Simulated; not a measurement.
# Na2F2, LDA with spin-orbit coupling: a self-consistent calculation at fixed positions

Program: an electronic-structure code (development build), plane waves with its own PAW datasets. The cell is a known structure type with other elements put in, at an estimated volume, with no exact symmetry. It was generated, and needn't be a real material.

## Input

Lengths are in Å, energies in eV and positions fractional. Keys for the starting density, mixing and convergence are left out.

```yaml
crystal:
  lattice:
    - [-2.35604168, -0.03531017, 2.31821057]
    - [2.30944012, 0.00288692, 2.271609]
    - [0.03819809, 4.69455443, -0.03242325]
  atoms:
    - { symbol: Na, position: [0.993245, 0.987834, 0.991619] }
    - { symbol: Na, position: [0.493036, 0.513212, 0.507928] }
    - { symbol: F, position: [0.011358, 0.993576, 0.51001] }
    - { symbol: F, position: [0.50574, 0.500973, 0.006447] }
kpoints:
  mp_grid: { grid: [5, 6, 4], shift: [0.5, 0.0, 0.5] }
magnetization:
  noncollinear: true
  spin_orbit: true
scf:
  occupations: { method: fermi_dirac }
hamiltonian:
  pseudopotentials: { kind: paw_fr }
  xc: lda
basis:
  ecutwfc: 420
```

## Result

- Free energy: -4526.1330 eV per cell, -1131.5332 eV per atom (its zero depends on the PAW datasets)
- Energy extrapolated to zero smearing: -4526.1330 eV per cell
- Valence electrons: 32
- k-points at the start of the run: 60
- Spin: spinor wavefunctions, with every site's spin moment under 0.01 μB

Electrons near each atom are the smooth valence density's integral over a sphere (radii in Å: Na 1.40, F 0.96). The spheres may overlap, only waves up to 11 Å⁻¹ are summed, and the values aren't ionic charges.

| Atom | Electrons |
|---|---|
| Na 1 | 8.47 |
| Na 2 | 8.47 |
| F 3 | 6.69 |
| F 4 | 6.69 |

Long-wave Fourier components of the smooth valence density, as its integral over the cell times exp(-iG·r), in electrons:

| h k l | d, Å | Re | Im |
|---|---|---|---|
| 0 0 1 | 4.694 | 0.01 | 0.93 |
| 1 0 0 | 3.304 | -0.01 | -0.22 |
| 0 1 0 | 3.239 | 0.00 | 1.37 |
| 1 0 -1 | 2.729 | 2.30 | 0.56 |
| 1 0 1 | 2.675 | 2.39 | 1.66 |
| 0 1 1 | 2.668 | 2.26 | 0.33 |
| 0 1 -1 | 2.664 | 2.39 | -0.77 |
| 0 0 2 | 2.347 | 21.1 | -0.93 |
| 1 -1 0 | 2.332 | 21.0 | -0.11 |
| 1 1 0 | 2.294 | 20.8 | 0.13 |
| 1 -1 -1 | 2.102 | 0.07 | -1.20 |
| 1 -1 1 | 2.075 | 0.07 | 0.12 |
| 1 1 -1 | 2.073 | -0.01 | 0.16 |
| 1 1 1 | 2.050 | -0.05 | 1.46 |

This state isn't known to be the ground state.
